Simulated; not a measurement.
# Si4Tl6, r2SCAN: a self-consistent calculation at fixed positions

Program: an electronic-structure code (development build), plane waves with its own PAW datasets. The cell is a known structure type with other elements put in, at an estimated volume. It was generated, and needn't be a real material.

## Input

Lengths are in Å, energies in eV and positions fractional. Keys for the starting density, mixing and convergence are left out.

```yaml
crystal:
  lattice:
    - [0.0, 3.839957, 0.0]
    - [6.857312, -1.919979, 0.0]
    - [0.841726, 0.0, -9.41835]
  atoms:
    - { symbol: Si, position: [0.2026, 0.4052, 0.8592] }
    - { symbol: Si, position: [0.7974, 0.5948, 0.1408] }
    - { symbol: Si, position: [0.6133, 0.2266, 0.5594] }
    - { symbol: Si, position: [0.3867, 0.7734, 0.4406] }
    - { symbol: Tl, position: [0.0289, 0.0578, 0.7132] }
    - { symbol: Tl, position: [0.9711, 0.9422, 0.2868] }
    - { symbol: Tl, position: [0.7777, 0.5554, 0.661] }
    - { symbol: Tl, position: [0.2223, 0.4446, 0.339] }
    - { symbol: Tl, position: [0.3744, 0.7488, 0.9645] }
    - { symbol: Tl, position: [0.6256, 0.2512, 0.0355] }
kpoints:
  mp_grid: { grid: [5, 3, 2], shift: [0.0, 0.5, 0.0] }
magnetization:
  spin_polarized: false
scf:
  occupations: { method: gaussian, width: 0.0214 }
  lower_state_search: "off"
hamiltonian:
  pseudopotentials: { kind: paw }
  xc: r2scan
basis:
  ecutwfc: 500
```

## Result

- Free energy: -71300.4654 eV per cell, -7130.0465 eV per atom (its zero depends on the PAW datasets)
- Energy extrapolated to zero smearing: -71300.4648 eV per cell
- Valence electrons: 94
- k-points at the start of the run: 16
- Spin: not polarised

Electrons near each atom are the smooth valence density's integral over a sphere (radii in Å: Si 1.40, Tl 1.40). The spheres may overlap, only waves up to 11 Å⁻¹ are summed, and the values aren't ionic charges.

| Atom | Electrons |
|---|---|
| Si 1 | 3.22 |
| Si 2 | 3.22 |
| Si 3 | 3.16 |
| Si 4 | 3.16 |
| Tl 5 | 11.36 |
| Tl 6 | 11.36 |
| Tl 7 | 11.38 |
| Tl 8 | 11.38 |
| Tl 9 | 11.38 |
| Tl 10 | 11.38 |

Long-wave Fourier components of the smooth valence density, as its integral over the cell times exp(-iG·r), in electrons:

| h k l | d, Å | Re | Im |
|---|---|---|---|
| 0 0 1 | 9.418 | 3.12 | 0.00 |
| 0 1 0 | 6.830 | -4.52 | 0.00 |
| 0 1 1 | 5.779 | 3.16 | 0.00 |
| 0 1 -1 | 5.309 | 1.48 | 0.00 |
| 0 0 2 | 4.709 | -5.89 | 0.00 |
| 0 1 2 | 4.049 | -12.2 | 0.00 |
| 0 1 -2 | 3.725 | -1.18 | 0.00 |
| 1 0 0 | 3.697 | 6.02 | 0.00 |
| 1 -1 0 | 3.697 | 6.01 | 0.00 |
| 1 -1 -1 | 3.470 | -19.8 | 0.00 |
| 1 0 1 | 3.470 | -19.8 | 0.00 |
| 0 2 0 | 3.415 | 6.40 | 0.00 |
| 1 0 -1 | 3.413 | -6.79 | 0.00 |
| 1 -1 1 | 3.413 | -6.81 | 0.00 |

This state isn't known to be the ground state.
